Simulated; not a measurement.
# Y2Si2O7, a composed functional: a self-consistent calculation at fixed positions

Program: an electronic-structure code (development build), plane waves with its own PAW datasets. The cell is a slab in vacuum. It was generated, and needn't be a real material.

## Input

Lengths are in Å, energies in eV and positions fractional. Keys for the starting density, mixing and convergence are left out.

```yaml
crystal:
  lattice:
    - [7.934109, 0.0, 0.0]
    - [2.574889, 7.229453, 0.0]
    - [0.0, 0.0, 19.08486646]
  atoms:
    - { symbol: "Y", position: [0.447029, 0.055949, 0.53734224] }
    - { symbol: "Y", position: [0.081426, 0.467317, 0.53667857] }
    - { symbol: Si, position: [0.030831, 0.021583, 0.51347345] }
    - { symbol: Si, position: [0.502349, 0.486948, 0.55462093] }
    - { symbol: O, position: [0.913633, 0.920459, 0.4760589] }
    - { symbol: O, position: [0.301239, 0.323109, 0.46598254] }
    - { symbol: O, position: [0.534685, 0.525229, 0.47666311] }
    - { symbol: O, position: [0.946986, 0.24622, 0.49789892] }
    - { symbol: O, position: [0.584515, 0.89778, 0.44537907] }
    - { symbol: O, position: [0.890137, 0.586389, 0.45569968] }
    - { symbol: O, position: [0.239181, 0.941463, 0.4974329] }
kpoints:
  mp_grid: { grid: [3, 3, 1], shift: [0.5, 0.5, 0.0] }
magnetization:
  spin_polarized: false
scf:
  occupations: { method: fermi_dirac }
  lower_state_search: "off"
hamiltonian:
  pseudopotentials: { kind: paw }
  xc: { exchange: rpw86, correlation: pbe }
efield:
  axis: 3
  dipole_correction: true
basis:
  ecutwfc: 420
```

## Result

- Free energy: -13074.4433 eV per cell, -1188.5858 eV per atom (its zero depends on the PAW datasets)
- Energy extrapolated to zero smearing: -13074.2668 eV per cell
- Valence electrons: 72
- k-points at the start of the run: 5
- Spin: not polarised

Electrons near each atom are the smooth valence density's integral over a sphere (radii in Å: Y 1.40, Si 1.40, O 0.95). The spheres may overlap, only waves up to 11 Å⁻¹ are summed, and the values aren't ionic charges.

| Atom | Electrons |
|---|---|
| Y 1 | 8.87 |
| Y 2 | 8.97 |
| Si 3 | 6.39 |
| Si 4 | 4.14 |
| O 5 | 5.62 |
| O 6 | 5.44 |
| O 7 | 5.58 |
| O 8 | 5.64 |
| O 9 | 5.26 |
| O 10 | 5.28 |
| O 11 | 5.74 |

Long-wave Fourier components of the smooth valence density, as its integral over the cell times exp(-iG·r), in electrons:

| h k l | d, Å | Re | Im |
|---|---|---|---|
| 0 0 1 | 19.085 | -69.3 | -0.87 |
| 0 0 2 | 9.542 | 61.7 | 2.15 |
| 1 0 0 | 7.474 | 1.99 | -6.62 |
| 0 1 0 | 7.229 | 1.43 | -4.55 |
| 1 0 1 | 6.960 | 0.79 | 6.38 |
| 1 0 -1 | 6.960 | -5.55 | 6.61 |
| 0 1 1 | 6.761 | 1.09 | 4.00 |
| 0 1 -1 | 6.761 | -4.33 | 5.02 |
| 1 1 0 | 6.374 | -14.2 | -3.14 |
| 0 0 3 | 6.362 | -50.9 | -3.86 |
| 1 1 1 | 6.046 | 13.4 | 3.77 |
| 1 1 -1 | 6.046 | 13.2 | 2.78 |
| 1 0 2 | 5.884 | -2.41 | -6.10 |
| 1 0 -2 | 5.884 | 9.19 | -6.24 |

This state isn't known to be the ground state.
